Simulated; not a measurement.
# Pb2Ti2O6, PBE: a self-consistent calculation at fixed positions

Program: an electronic-structure code (development build), plane waves with its own PAW datasets. The cell matches entry 2107534 of the Crystallography Open Database, at 1.024 times its volume per atom.

## Input

Lengths are in Å, energies in eV and positions fractional. Keys for the starting density, mixing and convergence are left out.

```yaml
crystal:
  lattice:
    - [4.00441109, 4.00441109, 0.0]
    - [0.0, 4.00441109, 4.00441109]
    - [4.00441109, 0.0, 4.00441109]
  atoms:
    - { symbol: Pb, position: [0.0, 0.0, 0.0] }
    - { symbol: Pb, position: [0.5, 0.5, 0.5] }
    - { symbol: Ti, position: [0.25, 0.25, 0.25] }
    - { symbol: Ti, position: [0.75, 0.75, 0.75] }
    - { symbol: O, position: [0.0, 0.5, 0.0] }
    - { symbol: O, position: [0.5, 0.0, 0.5] }
    - { symbol: O, position: [0.0, 0.0, 0.5] }
    - { symbol: O, position: [0.5, 0.5, 0.0] }
    - { symbol: O, position: [0.0, 0.5, 0.5] }
    - { symbol: O, position: [0.5, 0.0, 0.0] }
kpoints:
  mp_grid: { grid: [4, 4, 4], shift: [0.0, 0.0, 0.0] }
magnetization:
  spin_polarized: false
scf:
  occupations: { method: fermi_dirac }
hamiltonian:
  pseudopotentials: { kind: paw }
  xc: pbe
basis:
  ecutwfc: 420
```

## Result

- Free energy: -32224.6177 eV per cell, -3222.4618 eV per atom (its zero depends on the PAW datasets)
- Energy extrapolated to zero smearing: -32224.6176 eV per cell
- Valence electrons: 88
- k-points at the start of the run: 8
- Spin: not polarised

Electrons near each atom are the smooth valence density's integral over a sphere (radii in Å: Pb 1.40, Ti 1.40, O 0.95). The spheres may overlap, only waves up to 11 Å⁻¹ are summed, and the values aren't ionic charges.

| Atom | Electrons |
|---|---|
| Pb 1 | 11.75 |
| Pb 2 | 11.75 |
| Ti 3 | 11.63 |
| Ti 4 | 11.63 |
| O 5 | 5.66 |
| O 6 | 5.66 |
| O 7 | 5.66 |
| O 8 | 5.66 |
| O 9 | 5.66 |
| O 10 | 5.66 |

Long-wave Fourier components of the smooth valence density, as its integral over the cell times exp(-iG·r), in electrons:

| h k l | d, Å | Re | Im |
|---|---|---|---|
| 0 1 1 | 4.004 | -8.72 | 0.00 |
| 1 0 1 | 4.004 | -8.72 | 0.00 |
| 1 1 0 | 4.004 | -8.72 | 0.00 |
| 0 1 -1 | 2.832 | 19.0 | 0.00 |
| 1 0 -1 | 2.832 | 19.0 | 0.00 |
| 1 1 2 | 2.832 | 19.0 | 0.00 |
| 1 2 1 | 2.832 | 19.0 | 0.00 |
| 1 -1 0 | 2.832 | 19.0 | 0.00 |
| 2 1 1 | 2.832 | 19.0 | 0.00 |
| 0 0 2 | 2.312 | 21.3 | 0.00 |
| 0 2 0 | 2.312 | 21.3 | 0.00 |
| 2 0 0 | 2.312 | 21.3 | 0.00 |
| 2 2 2 | 2.312 | 21.3 | 0.00 |
| 0 2 2 | 2.002 | 36.3 | 0.00 |

This state isn't known to be the ground state.
